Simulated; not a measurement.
# Pb4I4Br4, BLYP: a self-consistent calculation at fixed positions

Program: an electronic-structure code (development build), plane waves with its own PAW datasets. The cell is a known structure type with other elements put in, at an estimated volume. It was generated, and needn't be a real material.

## Input

Lengths are in Å, energies in eV and positions fractional. Keys for the starting density, mixing and convergence are left out.

```yaml
crystal:
  lattice:
    - [8.299602, 0.0, 0.0]
    - [0.0, 4.699238, 0.0]
    - [0.0, 0.0, 9.713914]
  atoms:
    - { symbol: Pb, position: [0.72653, 0.75, 0.37198] }
    - { symbol: Pb, position: [0.77347, 0.25, 0.87198] }
    - { symbol: Pb, position: [0.22653, 0.75, 0.12802] }
    - { symbol: Pb, position: [0.27347, 0.25, 0.62802] }
    - { symbol: I, position: [0.02693, 0.25, 0.33271] }
    - { symbol: I, position: [0.47307, 0.75, 0.83271] }
    - { symbol: I, position: [0.52693, 0.25, 0.16729] }
    - { symbol: I, position: [0.97307, 0.75, 0.66729] }
    - { symbol: Br, position: [0.6442, 0.25, 0.5642] }
    - { symbol: Br, position: [0.8558, 0.75, 0.0642] }
    - { symbol: Br, position: [0.1442, 0.25, 0.9358] }
    - { symbol: Br, position: [0.3558, 0.75, 0.4358] }
kpoints:
  mp_grid: { grid: [2, 4, 2], shift: [0.5, 0.0, 0.0] }
magnetization:
  spin_polarized: false
scf:
  occupations: { method: fermi_dirac }
  lower_state_search: "off"
hamiltonian:
  pseudopotentials: { kind: paw }
  xc: blyp
basis:
  ecutwfc: 420
```

## Result

- Free energy: -89048.7441 eV per cell, -7420.7287 eV per atom (its zero depends on the PAW datasets)
- Energy extrapolated to zero smearing: -89048.7441 eV per cell
- Valence electrons: 152
- k-points at the start of the run: 6
- Spin: not polarised

Electrons near each atom are the smooth valence density's integral over a sphere (radii in Å: Pb 1.40, I 1.40, Br 1.40). The spheres may overlap, only waves up to 11 Å⁻¹ are summed, and the values aren't ionic charges.

| Atom | Electrons |
|---|---|
| Pb 1 | 11.78 |
| Pb 2 | 11.78 |
| Pb 3 | 11.78 |
| Pb 4 | 11.78 |
| I 5 | 15.12 |
| I 6 | 15.12 |
| I 7 | 15.12 |
| I 8 | 15.12 |
| Br 9 | 6.10 |
| Br 10 | 6.10 |
| Br 11 | 6.10 |
| Br 12 | 6.10 |

Long-wave Fourier components of the smooth valence density, as its integral over the cell times exp(-iG·r), in electrons:

| h k l | d, Å | Re | Im |
|---|---|---|---|
| 1 0 1 | 6.310 | -11.3 | 0.00 |
| 1 0 -1 | 6.310 | -11.3 | 0.00 |
| 0 0 2 | 4.857 | -15.3 | 0.00 |
| 0 1 1 | 4.230 | -9.46 | 0.00 |
| 0 1 -1 | 4.230 | 9.46 | 0.00 |
| 1 0 2 | 4.192 | -20.5 | 0.00 |
| 1 0 -2 | 4.192 | 20.5 | 0.00 |
| 2 0 0 | 4.150 | 6.96 | 0.00 |
| 2 0 1 | 3.816 | -15.3 | 0.00 |
| 2 0 -1 | 3.816 | 15.3 | 0.00 |
| 1 1 1 | 3.769 | 17.0 | 0.00 |
| 1 1 -1 | 3.769 | 17.0 | 0.00 |
| 1 -1 1 | 3.769 | -17.0 | 0.00 |
| 1 -1 -1 | 3.769 | -17.0 | 0.00 |

This state isn't known to be the ground state.
